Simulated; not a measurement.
# MnO3Ba, LDA +U: a self-consistent calculation at fixed positions

Program: an electronic-structure code (development build), plane waves with its own PAW datasets. The cell is a known structure type with other elements put in, at an estimated volume. It was generated, and needn't be a real material.

## Input

Lengths are in Å, energies in eV and positions fractional. Keys for the starting density, mixing and convergence are left out.

```yaml
crystal:
  lattice:
    - [3.88411101, 0.0, 0.0]
    - [0.0, 3.88411101, 0.0]
    - [0.0, 0.0, 3.88411101]
  atoms:
    - { symbol: Mn, position: [0.0, 0.0, 0.0], spin: 3.0 }
    - { symbol: O, position: [0.5, 0.0, 0.0] }
    - { symbol: O, position: [0.0, 0.5, 0.0] }
    - { symbol: O, position: [0.0, 0.0, 0.5] }
    - { symbol: Ba, position: [0.5, 0.5, 0.5] }
kpoints:
  mp_grid: { grid: [5, 5, 5], shift: [0.5, 0.5, 0.5] }
magnetization:
  spin_polarized: true
scf:
  occupations: { method: fermi_dirac }
hamiltonian:
  pseudopotentials: { kind: paw }
  xc: lda
  hubbard:
    projectors: all-electron-ortho-atomic
    sites: [{ species: Mn, l: d, u_eff: 2.65 }]
basis:
  ecutwfc: 420
```

## Result

- Free energy: -11288.4296 eV per cell, -2257.6859 eV per atom (its zero depends on the PAW datasets)
- Energy extrapolated to zero smearing: -11288.4063 eV per cell
- Valence electrons: 43
- k-points at the start of the run: 10
- Spin: collinear
- Total spin moment of the cell: about 3.0 μB

Electrons near each atom are the smooth valence density's integral over a sphere (radii in Å: Mn 1.40, O 0.95, Ba 1.40). The spheres may overlap, only waves up to 11 Å⁻¹ are summed, and the values aren't ionic charges. The spin moments are the program's own, from other spheres that don't overlap.

| Atom | Electrons | Spin moment, μB |
|---|---|---|
| Mn 1 | 15.44 | 2.68 |
| O 2 | 5.66 | -0.02 |
| O 3 | 5.66 | -0.02 |
| O 4 | 5.66 | -0.02 |
| Ba 5 | 7.50 | 0.01 |

Eigenvalues of the Hubbard occupation matrices (spin up; spin down):

- Mn 1 3d: 0.55 0.55 0.99 0.99 0.99; 0.17 0.17 0.17 0.28 0.28

Long-wave Fourier components of the smooth valence density, as its integral over the cell times exp(-iG·r), in electrons:

| h k l | d, Å | Re | Im |
|---|---|---|---|
| 0 0 1 | 3.884 | 11.5 | 0.00 |
| 0 1 0 | 3.884 | 11.5 | 0.00 |
| 1 0 0 | 3.884 | 11.5 | 0.00 |
| 0 1 1 | 2.747 | 8.27 | 0.00 |
| 0 1 -1 | 2.747 | 8.27 | 0.00 |
| 1 0 1 | 2.747 | 8.27 | 0.00 |
| 1 0 -1 | 2.747 | 8.27 | 0.00 |
| 1 1 0 | 2.747 | 8.27 | 0.00 |
| 1 -1 0 | 2.747 | 8.27 | 0.00 |
| 1 1 1 | 2.243 | -3.75 | 0.00 |
| 1 1 -1 | 2.243 | -3.75 | 0.00 |
| 1 -1 1 | 2.243 | -3.75 | 0.00 |
| 1 -1 -1 | 2.243 | -3.75 | 0.00 |
| 0 0 2 | 1.942 | 16.6 | 0.00 |

This state isn't known to be the ground state.
